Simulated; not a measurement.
# RhFe, a composed functional: a self-consistent calculation at fixed positions

Program: an electronic-structure code (development build), plane waves with its own PAW datasets. The cell matches entry 1541194 of the Crystallography Open Database, at 0.996 times its volume per atom.

## Input

Lengths are in Å, energies in eV and positions fractional. Keys for the starting density, mixing and convergence are left out.

```yaml
crystal:
  lattice:
    - [2.989018, 0.0, 0.0]
    - [0.0, 2.989018, 0.0]
    - [0.0, 0.0, 2.989018]
  atoms:
    - { symbol: Rh, position: [0.5, 0.5, 0.5] }
    - { symbol: Fe, position: [0.0, 0.0, 0.0] }
kpoints:
  mp_grid: { grid: [6, 6, 6], shift: [0.0, 0.0, 0.0] }
magnetization:
  spin_polarized: false
scf:
  occupations: { method: gaussian, width: 0.0702 }
  lower_state_search: "off"
hamiltonian:
  pseudopotentials: { kind: paw }
  xc: { exchange: b88, correlation: vwn5 }
basis:
  ecutwfc: 420
```

## Result

- Free energy: -10985.5957 eV per cell, -5492.7979 eV per atom (its zero depends on the PAW datasets)
- Energy extrapolated to zero smearing: -10985.5854 eV per cell
- Valence electrons: 33
- k-points at the start of the run: 20
- Spin: not polarised

Electrons near each atom are the smooth valence density's integral over a sphere (radii in Å: Rh 1.40, Fe 1.40). The spheres may overlap, only waves up to 11 Å⁻¹ are summed, and the values aren't ionic charges.

| Atom | Electrons |
|---|---|
| Rh 1 | 16.38 |
| Fe 2 | 15.82 |

Long-wave Fourier components of the smooth valence density, as its integral over the cell times exp(-iG·r), in electrons:

| h k l | d, Å | Re | Im |
|---|---|---|---|
| 0 0 1 | 2.989 | 0.75 | 0.00 |
| 0 1 0 | 2.989 | 0.75 | 0.00 |
| 1 0 0 | 2.989 | 0.75 | 0.00 |
| 0 1 1 | 2.114 | 16.1 | 0.00 |
| 0 1 -1 | 2.114 | 16.1 | 0.00 |
| 1 0 1 | 2.114 | 16.1 | 0.00 |
| 1 0 -1 | 2.114 | 16.1 | 0.00 |
| 1 1 0 | 2.114 | 16.1 | 0.00 |
| 1 -1 0 | 2.114 | 16.1 | 0.00 |
| 1 1 1 | 1.726 | 2.02 | 0.00 |
| 1 1 -1 | 1.726 | 2.02 | 0.00 |
| 1 -1 1 | 1.726 | 2.02 | 0.00 |
| 1 -1 -1 | 1.726 | 2.02 | 0.00 |
| 0 0 2 | 1.494 | 9.71 | 0.00 |

This state isn't known to be the ground state.
